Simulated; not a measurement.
# Ag4Hg2S4, ωPBEh: a self-consistent calculation at fixed positions

Program: an electronic-structure code (development build), plane waves with its own PAW datasets. The cell is strained, with displaced atoms. It was generated, and needn't be a real material.

## Input

Lengths are in Å, energies in eV and positions fractional. Keys for the starting density, mixing and convergence are left out.

```yaml
crystal:
  lattice:
    - [3.855965, 0.023838, 0.112355]
    - [0.047241, 7.710789, -0.016992]
    - [-1.67441, -0.024783, 6.394257]
  atoms:
    - { symbol: Ag, position: [0.601908, 0.132145, 0.42151] }
    - { symbol: Ag, position: [0.395168, 0.64164, 0.116911] }
    - { symbol: Ag, position: [0.408219, 0.871313, 0.611367] }
    - { symbol: Ag, position: [0.616334, 0.359839, 0.930995] }
    - { symbol: Hg, position: [0.935612, 0.017183, 0.959126] }
    - { symbol: Hg, position: [0.018056, 0.499542, 0.52437] }
    - { symbol: S, position: [0.205465, 0.359551, 0.252168] }
    - { symbol: S, position: [0.813604, 0.899501, 0.255516] }
    - { symbol: S, position: [0.815301, 0.63064, 0.793588] }
    - { symbol: S, position: [0.205365, 0.080948, 0.755845] }
kpoints:
  mp_grid: { grid: [3, 2, 2], shift: [0, 0, 0] }
magnetization:
  spin_polarized: false
scf:
  occupations: { method: gaussian, width: 0.0911 }
hamiltonian:
  pseudopotentials: { kind: paw }
  xc: wpbeh
basis:
  ecutwfc: 420
```

## Result

The hybrid ran on the mesh above. Its free energy and density were then corrected to a 5×3×3 mesh, by adding the change that a PBE run showed between the two meshes.

- Free energy: -61585.2625 eV per cell, -6158.5262 eV per atom (its zero depends on the PAW datasets)
- Valence electrons: 140
- k-points at the start of the run: 8
- Spin: not polarised

Electrons near each atom are the smooth valence density's integral over a sphere (radii in Å: Ag 1.40, Hg 1.40, S 1.32). The spheres may overlap, only waves up to 11 Å⁻¹ are summed, and the values aren't ionic charges.

| Atom | Electrons |
|---|---|
| Ag 1 | 18.22 |
| Ag 2 | 18.03 |
| Ag 3 | 18.37 |
| Ag 4 | 18.04 |
| Hg 5 | 19.21 |
| Hg 6 | 18.69 |
| S 7 | 5.45 |
| S 8 | 5.51 |
| S 9 | 5.44 |
| S 10 | 6.36 |

Long-wave Fourier components of the smooth valence density, as its integral over the cell times exp(-iG·r), in electrons:

| h k l | d, Å | Re | Im |
|---|---|---|---|
| 0 1 0 | 7.710 | 3.61 | -1.85 |
| 0 0 1 | 6.440 | 1.00 | 5.59 |
| 0 1 -1 | 4.955 | -2.77 | -7.62 |
| 0 1 1 | 4.931 | -4.40 | 5.03 |
| 0 2 0 | 3.855 | 23.5 | -2.68 |
| 1 0 0 | 3.759 | -13.3 | 5.30 |
| 1 0 -1 | 3.620 | 1.98 | 1.96 |
| 1 1 0 | 3.393 | 15.2 | 4.71 |
| 1 -1 0 | 3.364 | -20.6 | 7.87 |
| 0 2 -1 | 3.315 | 13.8 | -7.58 |
| 0 2 1 | 3.301 | -20.7 | 7.25 |
| 1 1 -1 | 3.293 | 30.8 | 2.53 |
| 1 -1 -1 | 3.260 | 27.4 | 4.17 |
| 0 0 2 | 3.220 | 32.0 | -0.51 |

This state isn't known to be the ground state.
